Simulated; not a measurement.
# Si8Ba4, LDA: a self-consistent calculation at fixed positions

Program: an electronic-structure code (development build), plane waves with its own PAW datasets. The cell is strained, with displaced atoms. It was generated, and needn't be a real material.

## Input

Lengths are in Å, energies in eV and positions fractional. Keys for the starting density, mixing and convergence are left out.

```yaml
crystal:
  lattice:
    - [4.213502, 7.21663, 0.052557]
    - [-3.917688, 7.045842, 0.216936]
    - [-0.108246, 0.102459, 5.572004]
  atoms:
    - { symbol: Si, position: [0.174461, 0.150925, 0.405849] }
    - { symbol: Si, position: [0.209785, 0.655163, 0.456548] }
    - { symbol: Si, position: [0.679555, 0.15059, 0.478035] }
    - { symbol: Si, position: [0.690253, 0.64828, 0.423406] }
    - { symbol: Si, position: [0.354488, 0.366216, 0.53454] }
    - { symbol: Si, position: [0.321781, 0.841945, 0.591755] }
    - { symbol: Si, position: [0.834969, 0.348256, 0.527522] }
    - { symbol: Si, position: [0.81542, 0.830375, 0.573423] }
    - { symbol: Ba, position: [0.98076, 0.991109, 0.997494] }
    - { symbol: Ba, position: [0.977595, 0.512786, 0.991698] }
    - { symbol: Ba, position: [0.511026, 0.969812, 0.954644] }
    - { symbol: Ba, position: [0.533865, 0.469128, 0.003222] }
kpoints:
  mp_grid: { grid: [3, 3, 3], shift: [0.5, 0.0, 0.5] }
magnetization:
  spin_polarized: false
scf:
  occupations: { method: fermi_dirac }
  lower_state_search: "off"
hamiltonian:
  pseudopotentials: { kind: paw }
  xc: lda
basis:
  ecutwfc: 420
```

## Result

- Free energy: -27989.5981 eV per cell, -2332.4665 eV per atom (its zero depends on the PAW datasets)
- Energy extrapolated to zero smearing: -27989.5130 eV per cell
- Valence electrons: 72
- k-points at the start of the run: 14
- Spin: not polarised

Electrons near each atom are the smooth valence density's integral over a sphere (radii in Å: Si 1.40, Ba 1.40). The spheres may overlap, only waves up to 11 Å⁻¹ are summed, and the values aren't ionic charges.

| Atom | Electrons |
|---|---|
| Si 1 | 3.17 |
| Si 2 | 3.56 |
| Si 3 | 3.39 |
| Si 4 | 3.48 |
| Si 5 | 3.49 |
| Si 6 | 3.36 |
| Si 7 | 3.44 |
| Si 8 | 3.39 |
| Ba 9 | 7.39 |
| Ba 10 | 7.41 |
| Ba 11 | 7.42 |
| Ba 12 | 7.40 |

Long-wave Fourier components of the smooth valence density, as its integral over the cell times exp(-iG·r), in electrons:

| h k l | d, Å | Re | Im |
|---|---|---|---|
| 1 0 0 | 7.189 | -0.69 | 4.55 |
| 1 1 0 | 7.123 | 0.87 | -0.55 |
| 0 1 0 | 6.928 | -0.65 | 1.55 |
| 0 0 1 | 5.566 | 7.02 | 2.19 |
| 1 1 1 | 4.470 | -1.68 | -1.84 |
| 0 1 1 | 4.457 | -0.94 | 2.98 |
| 1 0 -1 | 4.437 | 1.18 | 4.25 |
| 1 0 1 | 4.366 | 0.41 | 1.08 |
| 1 1 -1 | 4.306 | 0.29 | 0.77 |
| 0 1 -1 | 4.230 | 2.05 | -1.37 |
| 2 1 0 | 4.178 | -0.43 | -1.14 |
| 1 -1 0 | 4.061 | -0.05 | -1.39 |
| 1 2 0 | 4.025 | -0.08 | -2.09 |
| 2 0 0 | 3.594 | 9.20 | 0.90 |

This state isn't known to be the ground state.
